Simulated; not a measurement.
# ReO2, a composed functional: a self-consistent calculation at fixed positions

Program: an electronic-structure code (development build), plane waves with its own PAW datasets. The system is an isolated atom, molecule or cluster in a periodic box.

## Input

Lengths are in Å, energies in eV and positions fractional. Keys for the starting density, mixing and convergence are left out.

```yaml
crystal:
  lattice:
    - [14.849164, 0.0, 0.0]
    - [0.0, 14.849164, 0.0]
    - [0.0, 0.0, 14.849164]
  atoms:
    - { symbol: Re, position: [0.5, 0.5, 0.5], spin: 2 }
    - { symbol: O, position: [0.5, 0.5, 0.638269802] }
    - { symbol: O, position: [0.5, 0.5, 0.361730198] }
kpoints:
  mp_grid: { grid: [1, 1, 1], shift: [0.0, 0.0, 0.0] }
magnetization:
  spin_polarized: true
scf:
  occupations: { method: fermi_dirac }
hamiltonian:
  pseudopotentials: { kind: paw }
  xc: { exchange: { rpw86: 0.16, b88: 0.84 }, correlation: pbesol }
total_charge: 1
basis:
  ecutwfc: 420
```

## Result

- Free energy: -12050.4065 eV per cell, -4016.8022 eV per atom (its zero depends on the PAW datasets)
- Energy extrapolated to zero smearing: -12050.3820 eV per cell
- Valence electrons: 26
- k-points at the start of the run: 1 (the crystal's symmetry wasn't imposed)
- Spin: collinear
- Total spin moment of the cell: about 2.0 μB

Electrons near each atom are the smooth valence density's integral over a sphere (radii in Å: Re 1.40, O 0.95). The spheres may overlap, only waves up to 11 Å⁻¹ are summed, and the values aren't ionic charges. The spin moments are the program's own, from other spheres that don't overlap.

| Atom | Electrons | Spin moment, μB |
|---|---|---|
| Re 1 | 12.91 | 1.89 |
| O 2 | 5.24 | -0.84 |
| O 3 | 5.24 | -0.84 |

Long-wave Fourier components of the smooth valence density, as its integral over the cell times exp(-iG·r), in electrons:

| h k l | d, Å | Re | Im |
|---|---|---|---|
| 0 0 1 | 14.849 | -21.2 | 0.00 |
| 0 1 0 | 14.849 | -25.5 | 0.00 |
| 1 0 0 | 14.849 | -25.5 | 0.00 |
| 0 1 1 | 10.500 | 20.8 | 0.00 |
| 0 1 -1 | 10.500 | 20.8 | 0.00 |
| 1 0 1 | 10.500 | 20.8 | 0.00 |
| 1 0 -1 | 10.500 | 20.8 | 0.00 |
| 1 1 0 | 10.500 | 25.0 | 0.00 |
| 1 -1 0 | 10.500 | 25.0 | 0.00 |
| 1 1 1 | 8.573 | -20.4 | 0.00 |
| 1 1 -1 | 8.573 | -20.4 | 0.00 |
| 1 -1 1 | 8.573 | -20.4 | 0.00 |
| 1 -1 -1 | 8.573 | -20.4 | 0.00 |
| 0 0 2 | 7.425 | 10.7 | 0.00 |

This state isn't known to be the ground state.
